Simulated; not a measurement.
# Nd4Tl2, PBE: a self-consistent calculation at fixed positions

Program: an electronic-structure code (development build), plane waves with its own PAW datasets. The cell matches entry 1538925 of the Crystallography Open Database, at 0.972 times its volume per atom.

## Input

Lengths are in Å, energies in eV and positions fractional. Keys for the starting density, mixing and convergence are left out.

```yaml
crystal:
  lattice:
    - [5.44661621, 0.0, 0.0]
    - [-2.72330811, 4.71691031, 0.0]
    - [0.0, 0.0, 6.77508335]
  atoms:
    - { symbol: Nd, position: [0.3333, 0.6667, 0.75], spin: 3.0 }
    - { symbol: Nd, position: [0.6666, 0.3333, 0.25], spin: 3.0 }
    - { symbol: Tl, position: [0.3333, 0.6667, 0.25] }
    - { symbol: Tl, position: [0.6666, 0.3333, 0.75] }
    - { symbol: Nd, position: [0.0, 0.0, 0.0], spin: 3.0 }
    - { symbol: Nd, position: [0.0, 0.0, 0.5], spin: 3.0 }
kpoints:
  mp_grid: { grid: [4, 4, 3], shift: [0.0, 0.0, 0.0] }
magnetization:
  spin_polarized: true
scf:
  occupations: { method: fermi_dirac }
hamiltonian:
  pseudopotentials: { kind: paw }
  xc: pbe
basis:
  ecutwfc: 420
```

## Result

- Free energy: -52213.9780 eV per cell, -8702.3297 eV per atom (its zero depends on the PAW datasets)
- Energy extrapolated to zero smearing: -52213.6422 eV per cell
- Valence electrons: 82
- k-points at the start of the run: 26 (the crystal's symmetry wasn't imposed)
- Spin: collinear
- Total spin moment of the cell: about 15.1 μB

Electrons near each atom are the smooth valence density's integral over a sphere (radii in Å: Nd 1.40, Tl 1.40). The spheres may overlap, only waves up to 11 Å⁻¹ are summed, and the values aren't ionic charges. The spin moments are the program's own, from other spheres that don't overlap.

| Atom | Electrons | Spin moment, μB |
|---|---|---|
| Nd 1 | 11.64 | 3.42 |
| Nd 2 | 11.64 | 3.42 |
| Tl 3 | 11.47 | -0.03 |
| Tl 4 | 11.47 | -0.03 |
| Nd 5 | 11.63 | 3.64 |
| Nd 6 | 11.63 | 3.64 |

Long-wave Fourier components of the smooth valence density, as its integral over the cell times exp(-iG·r), in electrons:

| h k l | d, Å | Re | Im |
|---|---|---|---|
| 0 1 1 | 3.871 | 0.34 | 0.00 |
| 0 1 -1 | 3.871 | -0.34 | 0.00 |
| 1 -1 1 | 3.871 | 0.34 | 0.00 |
| 1 -1 -1 | 3.871 | -0.34 | 0.00 |
| 1 0 1 | 3.871 | -0.34 | 0.00 |
| 1 0 -1 | 3.871 | 0.34 | 0.00 |
| 0 0 2 | 3.388 | -15.8 | 0.00 |
| 0 1 2 | 2.752 | 23.7 | 0.00 |
| 0 1 -2 | 2.752 | 23.7 | 0.00 |
| 1 -1 2 | 2.752 | 23.7 | 0.00 |
| 1 -1 -2 | 2.752 | 23.7 | 0.00 |
| 1 0 2 | 2.752 | 23.7 | 0.00 |
| 1 0 -2 | 2.752 | 23.7 | 0.00 |
| 1 -2 0 | 2.723 | 35.4 | 0.01 |

This state isn't known to be the ground state. An open f shell has many self-consistent states, and a run often ends in a higher one.
